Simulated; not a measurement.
# Sr2HgO2Cl2, PBE0: a self-consistent calculation at fixed positions

Program: an electronic-structure code (development build), plane waves with its own PAW datasets. The cell is a known structure type with other elements put in, at an estimated volume. It was generated, and needn't be a real material.

## Input

Lengths are in Å, energies in eV and positions fractional. Keys for the starting density, mixing and convergence are left out.

```yaml
crystal:
  lattice:
    - [0.0, 4.141322, 0.0]
    - [4.141322, 0.0, 0.0]
    - [2.070661, 2.070661, -8.135743]
  atoms:
    - { symbol: Sr, position: [0.3922, 0.3922, 0.2156] }
    - { symbol: Sr, position: [0.6078, 0.6078, 0.7844] }
    - { symbol: Hg, position: [0.0, 0.0, 0.0] }
    - { symbol: O, position: [0.5, 0.0, 0.0] }
    - { symbol: O, position: [0.0, 0.5, 0.0] }
    - { symbol: Cl, position: [0.1832, 0.1832, 0.6336] }
    - { symbol: Cl, position: [0.8168, 0.8168, 0.3664] }
kpoints:
  mp_grid: { grid: [3, 3, 1], shift: [0, 0, 0] }
magnetization:
  spin_polarized: false
scf:
  occupations: { method: fermi_dirac }
hamiltonian:
  pseudopotentials: { kind: paw }
  xc: pbe0
basis:
  ecutwfc: 420
```

## Result

The hybrid ran on the mesh above. Its free energy and density were then corrected to a 5×5×3 mesh, by adding the change that a PBE run showed between the two meshes.

- Free energy: -24209.7341 eV per cell, -3458.5334 eV per atom (its zero depends on the PAW datasets)
- Valence electrons: 66
- k-points at the start of the run: 4
- Spin: not polarised

Electrons near each atom are the smooth valence density's integral over a sphere (radii in Å: Sr 1.40, Hg 1.40, O 0.95, Cl 1.28). The spheres may overlap, only waves up to 11 Å⁻¹ are summed, and the values aren't ionic charges.

| Atom | Electrons |
|---|---|
| Sr 1 | 7.97 |
| Sr 2 | 7.97 |
| Hg 3 | 19.07 |
| O 4 | 5.75 |
| O 5 | 5.75 |
| Cl 6 | 6.25 |
| Cl 7 | 6.25 |

Long-wave Fourier components of the smooth valence density, as its integral over the cell times exp(-iG·r), in electrons:

| h k l | d, Å | Re | Im |
|---|---|---|---|
| 0 0 1 | 8.136 | 25.5 | 0.00 |
| 0 0 2 | 4.068 | 13.7 | 0.00 |
| 0 1 0 | 4.013 | 9.53 | 0.00 |
| 0 1 1 | 4.013 | 9.53 | 0.00 |
| 1 0 0 | 4.013 | 9.53 | 0.00 |
| 1 0 1 | 4.013 | 9.53 | 0.00 |
| 0 1 2 | 3.292 | 10.3 | 0.00 |
| 0 1 -1 | 3.292 | 10.3 | 0.00 |
| 1 0 2 | 3.292 | 10.3 | 0.00 |
| 1 0 -1 | 3.292 | 10.3 | 0.00 |
| 1 1 1 | 2.928 | 19.1 | 0.00 |
| 1 -1 0 | 2.928 | 19.1 | 0.00 |
| 1 1 0 | 2.755 | 0.66 | 0.00 |
| 1 1 2 | 2.755 | 0.66 | 0.00 |

This state isn't known to be the ground state.
